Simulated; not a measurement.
# Os2Si2Ce, PBE +U: a self-consistent calculation at fixed positions

Program: an electronic-structure code (development build), plane waves with its own PAW datasets. The cell is a known structure type with other elements put in, at an estimated volume. It was generated, and needn't be a real material.

## Input

Lengths are in Å, energies in eV and positions fractional. Keys for the starting density, mixing and convergence are left out.

```yaml
crystal:
  lattice:
    - [0.0, 4.15365177, 0.0]
    - [4.15365177, 0.0, 0.0]
    - [2.07682588, 2.07682588, -4.97553061]
  atoms:
    - { symbol: Os, position: [0.75, 0.25, 0.5], spin: 2.0 }
    - { symbol: Os, position: [0.25, 0.75, 0.5], spin: 2.0 }
    - { symbol: Si, position: [0.375, 0.375, 0.25], spin: 0.0 }
    - { symbol: Si, position: [0.625, 0.625, 0.75], spin: 0.0 }
    - { symbol: Ce, position: [0.0, 0.0, 0.0], spin: 1.0 }
kpoints:
  mp_grid: { grid: [5, 5, 4], shift: [0.0, 0.0, 0.5] }
magnetization:
  spin_polarized: true
scf:
  occupations: { method: fermi_dirac }
hamiltonian:
  pseudopotentials: { kind: paw }
  xc: pbe
  hubbard:
    projectors: all-electron-ortho-atomic
    sites: [{ species: Ce, l: f, u: 3.02, j: 0.76 }]
basis:
  ecutwfc: 420
```

## Result

- Free energy: -30619.1183 eV per cell, -6123.8237 eV per atom (its zero depends on the PAW datasets)
- Energy extrapolated to zero smearing: -30619.0653 eV per cell
- Valence electrons: 52
- k-points at the start of the run: 30
- Spin: collinear
- Total spin moment of the cell: about 0.9 μB

Electrons near each atom are the smooth valence density's integral over a sphere (radii in Å: Os 1.40, Si 1.40, Ce 1.40). The spheres may overlap, only waves up to 11 Å⁻¹ are summed, and the values aren't ionic charges. The spin moments are the program's own, from other spheres that don't overlap.

| Atom | Electrons | Spin moment, μB |
|---|---|---|
| Os 1 | 15.09 | -0.02 |
| Os 2 | 15.09 | -0.02 |
| Si 3 | 4.04 | 0.00 |
| Si 4 | 4.04 | 0.00 |
| Ce 5 | 9.36 | 0.88 |

Eigenvalues of the Hubbard occupation matrices (spin up; spin down):

- Ce 5 4f: 0.01 0.01 0.01 0.02 0.03 0.03 0.85; 0.01 0.01 0.01 0.01 0.01 0.02 0.02

Long-wave Fourier components of the smooth valence density, as its integral over the cell times exp(-iG·r), in electrons:

| h k l | d, Å | Re | Im |
|---|---|---|---|
| 0 0 1 | 4.976 | -17.7 | 0.00 |
| 0 1 0 | 3.833 | 3.85 | 0.00 |
| 0 1 1 | 3.833 | 3.85 | 0.00 |
| 1 0 0 | 3.833 | 3.85 | 0.00 |
| 1 0 1 | 3.833 | 3.85 | 0.00 |
| 1 1 1 | 2.937 | -11.4 | 0.00 |
| 1 -1 0 | 2.937 | -11.4 | 0.00 |
| 0 1 2 | 2.592 | 4.36 | 0.00 |
| 1 0 2 | 2.592 | 4.36 | 0.00 |
| 0 1 -1 | 2.592 | 4.36 | 0.00 |
| 1 0 -1 | 2.592 | 4.36 | 0.00 |
| 1 1 2 | 2.529 | 18.0 | 0.00 |
| 1 -1 1 | 2.529 | 18.0 | 0.00 |
| 1 -1 -1 | 2.529 | 18.0 | 0.00 |

This state isn't known to be the ground state. An open f shell has many self-consistent states, and a run often ends in a higher one.
